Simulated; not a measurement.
# InOs3N, r2SCAN: a self-consistent calculation at fixed positions

Program: an electronic-structure code (development build), plane waves with its own PAW datasets. The cell is a known structure type with other elements put in, at an estimated volume. It was generated, and needn't be a real material.

## Input

Lengths are in Å, energies in eV and positions fractional. Keys for the starting density, mixing and convergence are left out.

```yaml
crystal:
  lattice:
    - [4.11315, 0.0, 0.0]
    - [0.0, 4.11315, 0.0]
    - [0.0, 0.0, 4.11315]
  atoms:
    - { symbol: In, position: [0.0, 0.0, 0.0] }
    - { symbol: Os, position: [0.0, 0.5, 0.5] }
    - { symbol: Os, position: [0.5, 0.0, 0.5] }
    - { symbol: Os, position: [0.5, 0.5, 0.0] }
    - { symbol: "N", position: [0.5, 0.5, 0.5] }
kpoints:
  mp_grid: { grid: [5, 5, 5], shift: [0.5, 0.5, 0.5] }
magnetization:
  spin_polarized: false
scf:
  occupations: { method: fermi_dirac }
  lower_state_search: "off"
hamiltonian:
  pseudopotentials: { kind: paw }
  xc: r2scan
basis:
  ecutwfc: 500
```

## Result

- Free energy: -40186.2510 eV per cell, -8037.2502 eV per atom (its zero depends on the PAW datasets)
- Energy extrapolated to zero smearing: -40186.2082 eV per cell
- Valence electrons: 66
- k-points at the start of the run: 10
- Spin: not polarised

Electrons near each atom are the smooth valence density's integral over a sphere (radii in Å: In 1.40, Os 1.40, N 1.02). The spheres may overlap, only waves up to 11 Å⁻¹ are summed, and the values aren't ionic charges.

| Atom | Electrons |
|---|---|
| In 1 | 11.63 |
| Os 2 | 15.10 |
| Os 3 | 15.10 |
| Os 4 | 15.10 |
| N 5 | 5.32 |

Long-wave Fourier components of the smooth valence density, as its integral over the cell times exp(-iG·r), in electrons:

| h k l | d, Å | Re | Im |
|---|---|---|---|
| 0 0 1 | 4.113 | -6.05 | 0.00 |
| 0 1 0 | 4.113 | -6.05 | 0.00 |
| 1 0 0 | 4.113 | -6.05 | 0.00 |
| 0 1 1 | 2.908 | 1.58 | 0.00 |
| 0 1 -1 | 2.908 | 1.58 | 0.00 |
| 1 0 1 | 2.908 | 1.58 | 0.00 |
| 1 0 -1 | 2.908 | 1.58 | 0.00 |
| 1 1 0 | 2.908 | 1.58 | 0.00 |
| 1 -1 0 | 2.908 | 1.58 | 0.00 |
| 1 1 1 | 2.375 | 23.7 | 0.00 |
| 1 1 -1 | 2.375 | 23.7 | 0.00 |
| 1 -1 1 | 2.375 | 23.7 | 0.00 |
| 1 -1 -1 | 2.375 | 23.7 | 0.00 |
| 0 0 2 | 2.057 | 23.3 | 0.00 |

This state isn't known to be the ground state.
